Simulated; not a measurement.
# CH4, PBE: a self-consistent calculation at fixed positions

Program: an electronic-structure code (development build), plane waves with its own PAW datasets. The system is an isolated atom, molecule or cluster in a periodic box.

## Input

Lengths are in Å, energies in eV and positions fractional. Keys for the starting density, mixing and convergence are left out.

```yaml
crystal:
  lattice:
    - [13.353643, 0.0, 0.0]
    - [0.0, 13.098861, 0.0]
    - [0.0, 0.0, 13.057308]
  atoms:
    - { symbol: C, position: [0.503666725, 0.482419381, 0.472202729] }
    - { symbol: H, position: [0.566893131, 0.442137821, 0.454371887] }
    - { symbol: H, position: [0.507684067, 0.558468885, 0.442936215] }
    - { symbol: H, position: [0.492912915, 0.487443889, 0.557063785] }
    - { symbol: H, position: [0.433106869, 0.441531115, 0.44491808] }
kpoints:
  mp_grid: { grid: [1, 1, 1], shift: [0.0, 0.0, 0.0] }
magnetization:
  spin_polarized: false
scf:
  occupations: { method: fixed }
  lower_state_search: "off"
hamiltonian:
  pseudopotentials: { kind: paw }
  xc: pbe
basis:
  ecutwfc: 420
```

## Result

- Free energy: -315.5416 eV per cell, -63.1083 eV per atom (its zero depends on the PAW datasets)
- Valence electrons: 8
- k-points at the start of the run: 1
- Spin: not polarised

Electrons near each atom are the smooth valence density's integral over a sphere (radii in Å: C 1.06, H 0.66). The spheres may overlap, only waves up to 11 Å⁻¹ are summed, and the values aren't ionic charges.

| Atom | Electrons |
|---|---|
| C 1 | 4.62 |
| H 2 | 0.96 |
| H 3 | 0.90 |
| H 4 | 0.84 |
| H 5 | 0.81 |

Long-wave Fourier components of the smooth valence density, as its integral over the cell times exp(-iG·r), in electrons:

| h k l | d, Å | Re | Im |
|---|---|---|---|
| 1 0 0 | 13.354 | -7.64 | 0.09 |
| 0 1 0 | 13.099 | -7.58 | -0.85 |
| 0 0 1 | 13.057 | -7.52 | -1.28 |
| 1 1 0 | 9.351 | 7.24 | 0.69 |
| 1 -1 0 | 9.351 | 7.25 | -0.87 |
| 1 0 1 | 9.336 | 7.20 | 1.11 |
| 1 0 -1 | 9.336 | 7.16 | -1.30 |
| 0 1 1 | 9.248 | 6.99 | 2.00 |
| 0 1 -1 | 9.248 | 7.27 | -0.38 |
| 1 1 1 | 7.603 | -6.71 | -1.76 |
| 1 1 -1 | 7.603 | -6.91 | 0.46 |
| 1 -1 1 | 7.603 | -6.96 | -0.30 |
| 1 -1 -1 | 7.603 | -6.68 | 1.96 |
| 2 0 0 | 6.677 | 6.66 | -0.17 |

This state isn't known to be the ground state.
